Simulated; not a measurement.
# Sr2CuFO2, PBEsol with spin-orbit coupling: a self-consistent calculation at fixed positions

Program: an electronic-structure code (development build), plane waves with its own PAW datasets. The cell is a known structure type with other elements put in, at an estimated volume. It was generated, and needn't be a real material.

## Input

Lengths are in Å, energies in eV and positions fractional. Keys for the starting density, mixing and convergence are left out.

```yaml
crystal:
  lattice:
    - [1.89259498, 3.27806666, 0.0]
    - [-1.89259498, 3.27806666, 0.0]
    - [-1.89259498, 1.09268555, 8.94073201]
  atoms:
    - { symbol: Sr, position: [0.7467, 0.5066, 0.2401] }
    - { symbol: Sr, position: [0.2533, 0.4934, 0.7599] }
    - { symbol: Cu, position: [0.5, 0.0, 0.5], spin: 1, spin_axis: [-0.20563, 0.11872, 0.9714] }
    - { symbol: F, position: [0.0, 0.0, 0.0] }
    - { symbol: O, position: [0.436, 0.128, 0.308] }
    - { symbol: O, position: [0.564, 0.872, 0.692] }
kpoints:
  mp_grid: { grid: [6, 6, 2], shift: [0.0, 0.5, 0.0] }
magnetization:
  noncollinear: true
  spin_orbit: true
scf:
  occupations: { method: fermi_dirac }
hamiltonian:
  pseudopotentials: { kind: paw_fr }
  xc: pbesol
basis:
  ecutwfc: 420
```

## Result

- Free energy: -15502.7471 eV per cell, -2583.7912 eV per atom (its zero depends on the PAW datasets)
- Energy extrapolated to zero smearing: -15502.7471 eV per cell
- Valence electrons: 58
- k-points at the start of the run: 24
- Spin: spinor wavefunctions, with every site's spin moment under 0.01 μB

Electrons near each atom are the smooth valence density's integral over a sphere (radii in Å: Sr 1.40, Cu 1.40, F 0.96, O 0.95). The spheres may overlap, only waves up to 11 Å⁻¹ are summed, and the values aren't ionic charges.

| Atom | Electrons |
|---|---|
| Sr 1 | 8.27 |
| Sr 2 | 8.27 |
| Cu 3 | 19.77 |
| F 4 | 6.63 |
| O 5 | 5.79 |
| O 6 | 5.79 |

Long-wave Fourier components of the smooth valence density, as its integral over the cell times exp(-iG·r), in electrons:

| h k l | d, Å | Re | Im |
|---|---|---|---|
| 0 0 1 | 8.941 | -14.5 | 0.00 |
| 0 0 2 | 4.470 | 1.59 | 0.00 |
| 0 1 1 | 3.254 | -18.3 | 0.00 |
| 1 1 0 | 3.254 | -18.3 | 0.00 |
| 1 0 0 | 3.254 | -18.3 | 0.00 |
| 0 1 0 | 3.184 | 17.1 | 0.00 |
| 1 1 1 | 3.184 | 17.1 | 0.00 |
| 1 0 -1 | 3.184 | 17.1 | 0.00 |
| 0 0 3 | 2.980 | -2.63 | 0.00 |
| 0 1 2 | 2.945 | 28.7 | 0.00 |
| 1 1 -1 | 2.945 | 28.7 | 0.00 |
| 1 0 1 | 2.945 | 28.7 | 0.00 |
| 0 1 -1 | 2.797 | -5.86 | 0.00 |
| 1 0 -2 | 2.797 | -5.86 | 0.00 |

This state isn't known to be the ground state.
